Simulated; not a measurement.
# In8Ni2La2, PBE: a self-consistent calculation at fixed positions

Program: an electronic-structure code (development build), plane waves with its own PAW datasets. The cell is a slab in vacuum. It was generated, and needn't be a real material.

## Input

Lengths are in Å, energies in eV and positions fractional. Keys for the starting density, mixing and convergence are left out.

```yaml
crystal:
  lattice:
    - [7.294429, 0.0, 0.0]
    - [0.046955, 8.782499, 0.0]
    - [0.0, 0.0, 12.445141]
  atoms:
    - { symbol: In, position: [0.003769, 0.102711, 0.223687] }
    - { symbol: In, position: [0.528059, 0.085573, 0.23412] }
    - { symbol: Ni, position: [0.261369, 0.567784, 0.319989] }
    - { symbol: Ni, position: [0.782517, 0.564235, 0.143748] }
    - { symbol: In, position: [0.063458, 0.410828, 0.176309] }
    - { symbol: In, position: [0.507601, 0.746859, 0.299261] }
    - { symbol: In, position: [0.918022, 0.734655, 0.301968] }
    - { symbol: In, position: [0.47577, 0.432087, 0.156502] }
    - { symbol: La, position: [0.196969, 0.790042, 0.102724] }
    - { symbol: La, position: [0.745674, 0.238621, 0.0318] }
    - { symbol: In, position: [0.271695, 0.157276, 0.045615] }
    - { symbol: In, position: [0.71744, 0.873872, 0.086266] }
kpoints:
  mp_grid: { grid: [3, 2, 1], shift: [0.5, 0.5, 0.0] }
magnetization:
  spin_polarized: false
scf:
  occupations: { method: fermi_dirac }
  lower_state_search: "off"
hamiltonian:
  pseudopotentials: { kind: paw }
  xc: pbe
basis:
  ecutwfc: 420
```

## Result

- Free energy: -68958.7773 eV per cell, -5746.5648 eV per atom (its zero depends on the PAW datasets)
- Energy extrapolated to zero smearing: -68958.5763 eV per cell
- Valence electrons: 162
- k-points at the start of the run: 3
- Spin: not polarised

Electrons near each atom are the smooth valence density's integral over a sphere (radii in Å: In 1.40, Ni 1.38, La 1.40). The spheres may overlap, only waves up to 11 Å⁻¹ are summed, and the values aren't ionic charges.

| Atom | Electrons |
|---|---|
| In 1 | 11.42 |
| In 2 | 11.40 |
| Ni 3 | 17.35 |
| Ni 4 | 17.47 |
| In 5 | 11.58 |
| In 6 | 11.48 |
| In 7 | 11.40 |
| In 8 | 11.52 |
| La 9 | 8.15 |
| La 10 | 8.23 |
| In 11 | 11.43 |
| In 12 | 11.42 |

Long-wave Fourier components of the smooth valence density, as its integral over the cell times exp(-iG·r), in electrons:

| h k l | d, Å | Re | Im |
|---|---|---|---|
| 0 0 1 | 12.445 | 52.2 | -118 |
| 0 1 0 | 8.783 | -16.2 | 11.5 |
| 1 0 0 | 7.294 | -1.17 | 1.89 |
| 0 1 1 | 7.176 | 21.3 | 1.43 |
| 0 1 -1 | 7.176 | -11.1 | -36.1 |
| 1 0 1 | 6.293 | 0.10 | 13.0 |
| 1 0 -1 | 6.293 | 1.16 | 13.6 |
| 0 0 2 | 6.223 | -40.6 | -42.9 |
| 1 1 0 | 5.626 | -12.9 | 6.07 |
| 1 -1 0 | 5.597 | 5.66 | 6.40 |
| 1 1 1 | 5.127 | -3.75 | -0.98 |
| 1 1 -1 | 5.127 | -16.5 | -19.1 |
| 1 -1 1 | 5.104 | 16.8 | -19.2 |
| 1 -1 -1 | 5.104 | -2.99 | -12.0 |

This state isn't known to be the ground state.
